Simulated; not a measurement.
# Be2Cu2, a composed functional: a self-consistent calculation at fixed positions

Program: an electronic-structure code (development build), plane waves with its own PAW datasets. The cell is strained, with displaced atoms. It was generated, and needn't be a real material.

## Input

Lengths are in Å, energies in eV and positions fractional. Keys for the starting density, mixing and convergence are left out.

```yaml
crystal:
  lattice:
    - [5.399431, -0.003728, 0.031885]
    - [-0.001864, 2.722722, -0.012391]
    - [0.015942, -0.012391, 2.700404]
  atoms:
    - { symbol: Be, position: [0.001203, 0.080819, 0.053668] }
    - { symbol: Be, position: [0.497616, 0.941612, 0.950376] }
    - { symbol: Cu, position: [0.242833, 0.419516, 0.484491] }
    - { symbol: Cu, position: [0.761875, 0.453852, 0.515393] }
kpoints:
  mp_grid: { grid: [4, 7, 7], shift: [0.0, 0.0, 0.5] }
magnetization:
  spin_polarized: false
scf:
  occupations: { method: fermi_dirac }
  lower_state_search: "off"
hamiltonian:
  pseudopotentials: { kind: paw }
  xc: { exchange: { pbe: 0.84, rpbe: 0.16 }, correlation: lyp }
basis:
  ecutwfc: 420
```

## Result

- Free energy: -13437.4976 eV per cell, -3359.3744 eV per atom (its zero depends on the PAW datasets)
- Energy extrapolated to zero smearing: -13437.4795 eV per cell
- Valence electrons: 42
- k-points at the start of the run: 99
- Spin: not polarised

Electrons near each atom are the smooth valence density's integral over a sphere (radii in Å: Be 1.31, Cu 1.40). The spheres may overlap, only waves up to 11 Å⁻¹ are summed, and the values aren't ionic charges.

| Atom | Electrons |
|---|---|
| Be 1 | 2.54 |
| Be 2 | 2.09 |
| Cu 3 | 19.10 |
| Cu 4 | 19.06 |

Long-wave Fourier components of the smooth valence density, as the integral over the cell of the density times exp(-iG·r), in electrons:

| h k l | d, Å | Re | Im |
|---|---|---|---|
| 1 0 0 | 5.399 | 2.09 | -0.06 |
| 0 1 0 | 2.723 | -24.6 | -10.9 |
| 0 0 1 | 2.700 | -26.7 | -0.03 |
| 2 0 0 | 2.700 | -26.6 | 0.82 |
| 1 -1 0 | 2.432 | 1.14 | -0.21 |
| 1 1 0 | 2.430 | -4.06 | -1.94 |
| 1 0 1 | 2.426 | -4.08 | -0.18 |
| 1 0 -1 | 2.404 | 0.97 | 0.19 |
| 0 1 -1 | 1.926 | 20.3 | 8.47 |
| 2 0 1 | 1.921 | 21.4 | -0.62 |
| 2 -1 0 | 1.918 | 19.9 | -9.04 |
| 2 1 0 | 1.916 | 19.8 | 7.64 |
| 0 1 1 | 1.909 | 19.6 | 8.25 |
| 2 0 -1 | 1.898 | 21.6 | -0.65 |

This state isn't known to be the ground state.
